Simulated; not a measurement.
# Sr2Ni4P7As, r2SCAN: a self-consistent calculation at fixed positions

Program: an electronic-structure code (development build), plane waves with its own PAW datasets. The cell is a crystal's, with a point defect. It was generated, and needn't be a real material.

## Input

Lengths are in Å, energies in eV and positions fractional. Keys for the starting density, mixing and convergence are left out.

```yaml
crystal:
  lattice:
    - [-5.221118, -0.013993, -0.085588]
    - [2.766788, 0.179826, 9.138492]
    - [2.623439, 4.980195, 0.129948]
  atoms:
    - { symbol: Sr, position: [0.629515, 0.246986, 0.281602] }
    - { symbol: Sr, position: [0.380438, 0.75273, 0.733325] }
    - { symbol: Ni, position: [0.040409, 0.01941, 0.267154], spin: 2.0 }
    - { symbol: Ni, position: [0.26474, 0.481412, 0.227642], spin: 2.0 }
    - { symbol: Ni, position: [0.975189, 0.978754, 0.752247], spin: 2.0 }
    - { symbol: Ni, position: [0.766141, 0.519061, 0.75405], spin: 2.0 }
    - { symbol: P, position: [0.340322, 0.127544, 0.658713] }
    - { symbol: As, position: [0.855488, 0.128551, 0.865792] }
    - { symbol: P, position: [0.069567, 0.347003, 0.872177] }
    - { symbol: P, position: [0.333083, 0.34533, 0.651973] }
    - { symbol: P, position: [0.687188, 0.877865, 0.353617] }
    - { symbol: P, position: [0.180446, 0.86735, 0.116515] }
    - { symbol: P, position: [0.92465, 0.630983, 0.116153] }
    - { symbol: P, position: [0.688103, 0.647906, 0.386998] }
kpoints:
  mp_grid: { grid: [4, 2, 4], shift: [0.0, 0.5, 0.5] }
magnetization:
  spin_polarized: true
scf:
  occupations: { method: fermi_dirac }
hamiltonian:
  pseudopotentials: { kind: paw }
  xc: r2scan
total_charge: 1
basis:
  ecutwfc: 500
```

## Result

- Free energy: -40688.6829 eV per cell, -2906.3345 eV per atom (its zero depends on the PAW datasets)
- Energy extrapolated to zero smearing: -40688.5840 eV per cell
- Valence electrons: 141
- k-points at the start of the run: 16
- Spin: collinear, with every site's spin moment under 0.01 μB

Electrons near each atom are the smooth valence density's integral over a sphere (radii in Å: Sr 1.40, Ni 1.38, P 1.39, As 1.40). The spheres may overlap, only waves up to 11 Å⁻¹ are summed, and the values aren't ionic charges.

| Atom | Electrons |
|---|---|
| Sr 1 | 8.04 |
| Sr 2 | 8.00 |
| Ni 3 | 18.24 |
| Ni 4 | 17.90 |
| Ni 5 | 18.57 |
| Ni 6 | 18.09 |
| P 7 | 5.04 |
| As 8 | 15.04 |
| P 9 | 5.14 |
| P 10 | 4.95 |
| P 11 | 5.03 |
| P 12 | 4.99 |
| P 13 | 4.76 |
| P 14 | 4.99 |

Long-wave Fourier components of the smooth valence density, as its integral over the cell times exp(-iG·r), in electrons:

| h k l | d, Å | Re | Im |
|---|---|---|---|
| 0 1 0 | 9.088 | 8.64 | -7.32 |
| 0 0 1 | 4.971 | 6.39 | 8.43 |
| 0 2 0 | 4.544 | 43.6 | -9.21 |
| 1 -1 -1 | 4.537 | -16.2 | 11.1 |
| 1 -1 0 | 4.484 | 29.1 | 6.87 |
| 1 0 0 | 4.457 | 30.4 | 6.12 |
| 1 0 -1 | 4.437 | 40.2 | -5.36 |
| 0 1 1 | 4.429 | -1.79 | 0.70 |
| 0 1 -1 | 4.296 | 2.19 | -8.81 |
| 1 -2 -1 | 3.764 | 25.4 | 5.82 |
| 1 -2 0 | 3.693 | 16.8 | 4.84 |
| 1 1 0 | 3.648 | 34.1 | -0.47 |
| 1 1 -1 | 3.598 | -17.8 | -1.89 |
| 0 2 1 | 3.416 | 8.69 | -5.66 |

This state isn't known to be the ground state.
